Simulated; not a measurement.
# La4Co4Al2C2, PBEsol +U: a self-consistent calculation at fixed positions

Program: an electronic-structure code (development build), plane waves with its own PAW datasets. The cell is a slab in vacuum. It was generated, and needn't be a real material.

## Input

Lengths are in Å, energies in eV and positions fractional. Keys for the starting density, mixing and convergence are left out.

```yaml
crystal:
  lattice:
    - [5.725218, 0.0, 0.0]
    - [1.419422, -3.781719, 0.0]
    - [0.0, 0.0, 22.401973]
  atoms:
    - { symbol: La, position: [0.760815, 0.631526, 0.018447] }
    - { symbol: La, position: [0.426903, 0.314578, 0.234807] }
    - { symbol: La, position: [0.927674, 0.079931, 0.154163] }
    - { symbol: La, position: [0.606562, 0.770197, 0.375082] }
    - { symbol: Co, position: [0.205231, 0.929165, 0.052823] }
    - { symbol: Co, position: [0.888702, 0.60687, 0.261477] }
    - { symbol: Co, position: [0.479069, 0.830317, 0.139598] }
    - { symbol: Co, position: [0.111537, 0.518094, 0.3466] }
    - { symbol: Al, position: [0.334455, 0.393145, 0.097089] }
    - { symbol: Al, position: [0.965144, 0.067055, 0.308085] }
    - { symbol: C, position: [0.709831, 0.702295, 0.196889] }
    - { symbol: C, position: [0.329307, 0.395438, 0.411377] }
kpoints:
  mp_grid: { grid: [4, 5, 1], shift: [0.5, 0.0, 0.0] }
magnetization:
  spin_polarized: false
scf:
  occupations: { method: fermi_dirac, width: 0.0155 }
  lower_state_search: "off"
hamiltonian:
  pseudopotentials: { kind: paw }
  xc: pbesol
  hubbard: { projectors: atomic, sites: [{ species: Co, l: d, u_eff: 1.03 }] }
basis:
  ecutwfc: 420
```

## Result

- Free energy: -46554.3251 eV per cell, -3879.5271 eV per atom (its zero depends on the PAW datasets)
- Energy extrapolated to zero smearing: -46554.3211 eV per cell
- Valence electrons: 126
- k-points at the start of the run: 10
- Spin: not polarised

Electrons near each atom are the smooth valence density's integral over a sphere (radii in Å: La 1.40, Co 1.39, Al 1.40, C 1.06). The spheres may overlap, only waves up to 11 Å⁻¹ are summed, and the values aren't ionic charges.

| Atom | Electrons |
|---|---|
| La 1 | 8.17 |
| La 2 | 8.36 |
| La 3 | 8.44 |
| La 4 | 8.25 |
| Co 5 | 16.74 |
| Co 6 | 17.57 |
| Co 7 | 17.39 |
| Co 8 | 17.24 |
| Al 9 | 2.48 |
| Al 10 | 2.53 |
| C 11 | 4.08 |
| C 12 | 3.42 |

Eigenvalues of the Hubbard occupation matrices (for one spin):

- Co 5 3d: 0.79 0.81 0.82 0.90 0.91
- Co 6 3d: 0.79 0.80 0.85 0.88 0.91
- Co 7 3d: 0.80 0.82 0.83 0.87 0.89
- Co 8 3d: 0.77 0.77 0.85 0.88 0.93

Long-wave Fourier components of the smooth valence density, as its integral over the cell times exp(-iG·r), in electrons:

| h k l | d, Å | Re | Im |
|---|---|---|---|
| 0 0 1 | 22.402 | 25.4 | -88.0 |
| 0 0 2 | 11.201 | -18.3 | -12.0 |
| 0 0 3 | 7.467 | 16.0 | -15.6 |
| 0 0 4 | 5.601 | -9.55 | -16.6 |
| 1 0 0 | 5.360 | 5.52 | -5.67 |
| 1 0 1 | 5.213 | -5.57 | -7.66 |
| 1 0 -1 | 5.213 | -5.63 | 2.82 |
| 1 0 2 | 4.835 | -6.88 | 1.82 |
| 1 0 -2 | 4.835 | -6.02 | -28.3 |
| 0 0 5 | 4.480 | 4.65 | 1.23 |
| 1 0 3 | 4.354 | 1.38 | 2.32 |
| 1 0 -3 | 4.354 | 44.4 | -19.1 |
| 1 0 4 | 3.872 | -1.21 | -5.92 |
| 1 0 -4 | 3.872 | 28.6 | 34.5 |

This state isn't known to be the ground state.
